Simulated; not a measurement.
# Ag2Cd4Ga2S8, PBE: a self-consistent calculation at fixed positions

Program: an electronic-structure code (development build), plane waves with its own PAW datasets. The cell matches entry 2205826 of the Crystallography Open Database, at 1.010 times its volume per atom.

## Input

Lengths are in Å, energies in eV and positions fractional. Keys for the starting density, mixing and convergence are left out.

```yaml
crystal:
  lattice:
    - [8.167809, 0.0, 0.0]
    - [0.0, 6.963535, 0.0]
    - [0.0, 0.0, 6.62436]
  atoms:
    - { symbol: Ag, position: [0.0, 0.33896, 0.50805] }
    - { symbol: Ag, position: [0.5, 0.66104, 0.00805] }
    - { symbol: Cd, position: [0.25226, 0.82638, 0.51089] }
    - { symbol: Cd, position: [0.24774, 0.17362, 0.01089] }
    - { symbol: Cd, position: [0.74774, 0.82638, 0.51089] }
    - { symbol: Cd, position: [0.75226, 0.17362, 0.01089] }
    - { symbol: Ga, position: [0.5, 0.32571, 0.50781] }
    - { symbol: Ga, position: [0.0, 0.67429, 0.00781] }
    - { symbol: S, position: [0.26431, 0.1725, 0.3949] }
    - { symbol: S, position: [0.23569, 0.8275, 0.8949] }
    - { symbol: S, position: [0.73569, 0.1725, 0.3949] }
    - { symbol: S, position: [0.76431, 0.8275, 0.8949] }
    - { symbol: S, position: [0.0, 0.6778, 0.3619] }
    - { symbol: S, position: [0.5, 0.3222, 0.8619] }
    - { symbol: S, position: [0.5, 0.6394, 0.3949] }
    - { symbol: S, position: [0.0, 0.3606, 0.8949] }
kpoints:
  mp_grid: { grid: [3, 3, 3], shift: [0.0, 0.5, 0.0] }
magnetization:
  spin_polarized: false
scf:
  occupations: { method: fermi_dirac }
  lower_state_search: "off"
hamiltonian:
  pseudopotentials: { kind: paw }
  xc: pbe
basis:
  ecutwfc: 420
```

## Result

- Free energy: -62990.7750 eV per cell, -3936.9234 eV per atom (its zero depends on the PAW datasets)
- Energy extrapolated to zero smearing: -62990.7749 eV per cell
- Valence electrons: 192
- k-points at the start of the run: 8
- Spin: not polarised

Electrons near each atom are the smooth valence density's integral over a sphere (radii in Å: Ag 1.40, Cd 1.40, Ga 1.40, S 1.32). The spheres may overlap, only waves up to 11 Å⁻¹ are summed, and the values aren't ionic charges.

| Atom | Electrons |
|---|---|
| Ag 1 | 18.05 |
| Ag 2 | 18.05 |
| Cd 3 | 18.77 |
| Cd 4 | 18.77 |
| Cd 5 | 18.77 |
| Cd 6 | 18.77 |
| Ga 7 | 12.18 |
| Ga 8 | 12.18 |
| S 9 | 5.38 |
| S 10 | 5.38 |
| S 11 | 5.38 |
| S 12 | 5.38 |
| S 13 | 5.40 |
| S 14 | 5.40 |
| S 15 | 5.40 |
| S 16 | 5.40 |

Long-wave Fourier components of the smooth valence density, as its integral over the cell times exp(-iG·r), in electrons:

| h k l | d, Å | Re | Im |
|---|---|---|---|
| 0 1 0 | 6.963 | 2.89 | 0.00 |
| 1 1 0 | 5.299 | 0.00 | -6.19 |
| 1 -1 0 | 5.299 | 0.00 | 6.19 |
| 1 0 1 | 5.145 | -6.85 | 0.13 |
| 1 0 -1 | 5.145 | -6.85 | -0.13 |
| 0 1 1 | 4.800 | -1.09 | -11.0 |
| 0 1 -1 | 4.800 | 1.09 | -11.0 |
| 1 1 1 | 4.138 | 5.72 | -0.36 |
| 1 1 -1 | 4.138 | 5.72 | 0.36 |
| 1 -1 1 | 4.138 | 5.72 | -0.36 |
| 1 -1 -1 | 4.138 | 5.72 | 0.36 |
| 2 0 0 | 4.084 | -12.2 | 0.00 |
| 2 1 0 | 3.523 | -64.4 | 0.00 |
| 2 -1 0 | 3.523 | -64.4 | 0.00 |

This state isn't known to be the ground state.
